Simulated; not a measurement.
# Eu4Cu8, PBE +U: a self-consistent calculation at fixed positions

Program: an electronic-structure code (development build), plane waves with its own PAW datasets. The cell is a known structure type with other elements put in, at an estimated volume. It was generated, and needn't be a real material.

## Input

Lengths are in Å, energies in eV and positions fractional. Keys for the starting density, mixing and convergence are left out.

```yaml
crystal:
  lattice:
    - [4.15510436, 4.15510436, 8.31020873]
    - [8.31020873, 4.15510436, 4.15510436]
    - [4.15510436, 8.31020873, 4.15510436]
  atoms:
    - { symbol: Eu, position: [0.0625, 0.0625, 0.0625] }
    - { symbol: Eu, position: [0.5625, 0.5625, 0.5625] }
    - { symbol: Eu, position: [0.4375, 0.4375, 0.4375] }
    - { symbol: Eu, position: [0.9375, 0.9375, 0.9375] }
    - { symbol: Cu, position: [0.25, 0.25, 0.25] }
    - { symbol: Cu, position: [0.75, 0.75, 0.75] }
    - { symbol: Cu, position: [0.0, 0.5, 0.0] }
    - { symbol: Cu, position: [0.5, 0.0, 0.5] }
    - { symbol: Cu, position: [0.0, 0.5, 0.5] }
    - { symbol: Cu, position: [0.5, 0.0, 0.0] }
    - { symbol: Cu, position: [0.0, 0.0, 0.5] }
    - { symbol: Cu, position: [0.5, 0.5, 0.0] }
kpoints:
  mp_grid: { grid: [4, 4, 4], shift: [0.5, 0.5, 0.5] }
magnetization:
  spin_polarized: true
scf:
  occupations: { method: fermi_dirac }
hamiltonian:
  pseudopotentials: { kind: paw }
  xc: pbe
  hubbard:
    projectors: all-electron-ortho-atomic
    sites:
      - { species: Cu, l: d, u_eff: 3.76 }
      - { species: Eu, l: f, u_eff: 4.07 }
basis:
  ecutwfc: 420
```

## Result

- Free energy: -88062.6851 eV per cell, -7338.5571 eV per atom (its zero depends on the PAW datasets)
- Energy extrapolated to zero smearing: -88062.5654 eV per cell
- Valence electrons: 220
- k-points at the start of the run: 10
- Spin: collinear

Electrons near each atom are the smooth valence density's integral over a sphere (radii in Å: Eu 1.40, Cu 1.40). The spheres may overlap, only waves up to 11 Å⁻¹ are summed, and the values aren't ionic charges. The spin moments are the program's own, from other spheres that don't overlap.

| Atom | Electrons | Spin moment, μB |
|---|---|---|
| Eu 1 | 14.71 | 7.01 |
| Eu 2 | 14.71 | 7.01 |
| Eu 3 | 14.71 | 7.01 |
| Eu 4 | 14.71 | 7.01 |
| Cu 5 | 18.22 | 0.01 |
| Cu 6 | 18.22 | 0.01 |
| Cu 7 | 18.22 | 0.02 |
| Cu 8 | 18.22 | 0.02 |
| Cu 9 | 18.22 | 0.02 |
| Cu 10 | 18.22 | 0.02 |
| Cu 11 | 18.22 | 0.02 |
| Cu 12 | 18.22 | 0.02 |

Long-wave Fourier components of the smooth valence density, as the integral over the cell of the density times exp(-iG·r), in electrons:

| h k l | d, Å | Re | Im |
|---|---|---|---|
| 0 1 1 | 4.798 | -31.0 | 0.00 |
| 1 0 1 | 4.798 | -31.0 | 0.00 |
| 1 1 0 | 4.798 | -31.0 | 0.00 |
| 2 2 2 | 4.798 | 31.0 | 0.00 |
| 0 1 -1 | 2.938 | 38.4 | 0.00 |
| 1 0 -1 | 2.938 | 38.4 | 0.00 |
| 1 -1 0 | 2.938 | 38.4 | 0.00 |
| 3 2 3 | 2.938 | -38.4 | 0.00 |
| 2 3 3 | 2.938 | -38.4 | 0.00 |
| 3 3 2 | 2.938 | -38.4 | 0.00 |
| 0 0 2 | 2.506 | 76.5 | 0.00 |
| 0 2 0 | 2.506 | 76.5 | 0.00 |
| 2 0 0 | 2.506 | 76.5 | 0.00 |
| 2 1 3 | 2.506 | -76.5 | 0.00 |

This state isn't known to be the ground state.
